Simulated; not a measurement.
# Te2Ag2F8, a composed functional: a self-consistent calculation at fixed positions

Program: an electronic-structure code (development build), plane waves with its own PAW datasets. The cell is a known structure type with other elements put in, at an estimated volume. It was generated, and needn't be a real material.

## Input

Lengths are in Å, energies in eV and positions fractional. Keys for the starting density, mixing and convergence are left out.

```yaml
crystal:
  lattice:
    - [0.0, 5.644371, 0.0]
    - [5.644371, 0.0, 0.0]
    - [2.822185, 2.822185, -5.466395]
  atoms:
    - { symbol: Te, position: [0.25, 0.25, 0.5] }
    - { symbol: Te, position: [0.75, 0.75, 0.5] }
    - { symbol: Ag, position: [0.5, 0.0, 0.0] }
    - { symbol: Ag, position: [0.0, 0.5, 0.0] }
    - { symbol: F, position: [0.8101, 0.3101, 0.746] }
    - { symbol: F, position: [0.3101, 0.4439, 0.746] }
    - { symbol: F, position: [0.4439, 0.9439, 0.746] }
    - { symbol: F, position: [0.9439, 0.8101, 0.746] }
    - { symbol: F, position: [0.6899, 0.5561, 0.254] }
    - { symbol: F, position: [0.1899, 0.6899, 0.254] }
    - { symbol: F, position: [0.0561, 0.1899, 0.254] }
    - { symbol: F, position: [0.5561, 0.0561, 0.254] }
kpoints:
  mp_grid: { grid: [4, 4, 4], shift: [0.0, 0.0, 0.0] }
magnetization:
  spin_polarized: false
scf:
  occupations: { method: fermi_dirac }
  lower_state_search: "off"
hamiltonian:
  pseudopotentials: { kind: paw }
  xc: { exchange: r2scan, correlation: pbesol }
basis:
  ecutwfc: 500
```

## Result

- Free energy: -35714.1604 eV per cell, -2976.1800 eV per atom (its zero depends on the PAW datasets)
- Energy extrapolated to zero smearing: -35714.0801 eV per cell
- Valence electrons: 126
- k-points at the start of the run: 13
- Spin: not polarised

Electrons near each atom are the smooth valence density's integral over a sphere (radii in Å: Te 1.40, Ag 1.40, F 0.96). The spheres may overlap, only waves up to 11 Å⁻¹ are summed, and the values aren't ionic charges.

| Atom | Electrons |
|---|---|
| Te 1 | 13.53 |
| Te 2 | 13.53 |
| Ag 3 | 18.37 |
| Ag 4 | 18.37 |
| F 5 | 6.72 |
| F 6 | 6.72 |
| F 7 | 6.72 |
| F 8 | 6.72 |
| F 9 | 6.72 |
| F 10 | 6.72 |
| F 11 | 6.72 |
| F 12 | 6.72 |

Long-wave Fourier components of the smooth valence density, as its integral over the cell times exp(-iG·r), in electrons:

| h k l | d, Å | Re | Im |
|---|---|---|---|
| 0 0 1 | 5.466 | 5.90 | 0.00 |
| 1 -1 0 | 3.991 | -15.4 | 0.00 |
| 1 1 1 | 3.991 | -15.4 | 0.00 |
| 1 -1 1 | 3.223 | -45.8 | 0.00 |
| 1 -1 -1 | 3.223 | -45.8 | 0.00 |
| 1 1 0 | 3.223 | -45.8 | 0.00 |
| 1 1 2 | 3.223 | -45.8 | 0.00 |
| 0 2 1 | 2.822 | 13.5 | 0.00 |
| 2 0 1 | 2.822 | 13.5 | 0.00 |
| 0 0 2 | 2.733 | -1.17 | 0.00 |
| 0 2 0 | 2.508 | 6.80 | 0.00 |
| 0 2 2 | 2.508 | 6.80 | 0.00 |
| 2 0 0 | 2.508 | 6.80 | 0.00 |
| 2 0 2 | 2.508 | 6.80 | 0.00 |

This state isn't known to be the ground state.
